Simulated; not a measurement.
# S2Fe2, PBE: a self-consistent calculation at fixed positions

Program: an electronic-structure code (development build), plane waves with its own PAW datasets. The cell is a known structure type with other elements put in, at an estimated volume. It was generated, and needn't be a real material.

## Input

Lengths are in Å, energies in eV and positions fractional. Keys for the starting density, mixing and convergence are left out.

```yaml
crystal:
  lattice:
    - [0.0, 4.957646, 4.957646]
    - [2.478823, 0.0, 2.478823]
    - [2.478823, 2.478823, 0.0]
  atoms:
    - { symbol: S, position: [0.25, 0.5, 0.5] }
    - { symbol: Fe, position: [0.0, 0.0, 0.0], spin: 3.9, spin_axis: [0.0, 0.0, 1.0] }
    - { symbol: S, position: [0.75, 0.5, 0.5] }
    - { symbol: Fe, position: [0.5, 0.0, 0.0], spin: 3.9, spin_axis: [0.86603, 0.0, 0.5] }
kpoints:
  mp_grid: { grid: [3, 6, 6], shift: [0.5, 0.0, 0.0] }
magnetization:
  noncollinear: true
  spin_orbit: false
scf:
  occupations: { method: cold, width: 0.2435 }
hamiltonian:
  pseudopotentials: { kind: paw }
  xc: pbe
basis:
  ecutwfc: 420
```

## Result

The moments were held by a constraint that the input above leaves out: spin_locking {"lock_directions": true}.

- Free energy: -10765.4914 eV per cell, -2691.3729 eV per atom (its zero depends on the PAW datasets)
- Energy extrapolated to zero smearing: -10765.4787 eV per cell
- Valence electrons: 44
- k-points at the start of the run: 16
- Spin: spinor wavefunctions
- Total spin moment of the cell: about (3.0, 0.0, 5.2) μB

Electrons near each atom are the smooth valence density's integral over a sphere (radii in Å: S 1.32, Fe 1.40). The spheres may overlap, only waves up to 11 Å⁻¹ are summed, and the values aren't ionic charges. The spin moments are the program's own, under a smooth weight round each atom that overlaps its neighbours', so an atom can show some of a neighbour's spin and they needn't add up to the total.

| Atom | Electrons | Spin moment (x, y, z), μB |
|---|---|---|
| S 1 | 5.49 | 0.10, 0.00, 0.18 |
| Fe 2 | 15.37 | 0.02, 0.00, 3.00 |
| S 3 | 5.49 | 0.10, 0.00, 0.18 |
| Fe 4 | 15.37 | 2.59, 0.00, 1.52 |

Long-wave Fourier components of the smooth valence density, as the integral over the cell of the density times exp(-iG·r), in electrons:

| h k l | d, Å | Re | Im |
|---|---|---|---|
| 0 0 1 | 2.862 | 17.3 | 0.00 |
| 0 1 0 | 2.862 | 17.3 | 0.00 |
| 2 0 0 | 2.862 | 17.3 | 0.00 |
| 2 1 1 | 2.862 | 17.3 | 0.00 |
| 0 1 1 | 2.479 | 23.6 | 0.00 |
| 2 0 1 | 2.479 | 23.6 | 0.00 |
| 2 1 0 | 2.479 | 23.6 | 0.00 |
| 0 1 -1 | 1.753 | 15.4 | 0.00 |
| 2 0 -1 | 1.753 | 15.4 | 0.00 |
| 2 1 2 | 1.753 | 15.4 | 0.00 |
| 2 -1 0 | 1.753 | 15.4 | 0.00 |
| 2 2 1 | 1.753 | 15.4 | 0.00 |
| 4 1 1 | 1.753 | 15.4 | 0.00 |
| 0 1 2 | 1.495 | 12.0 | 0.00 |
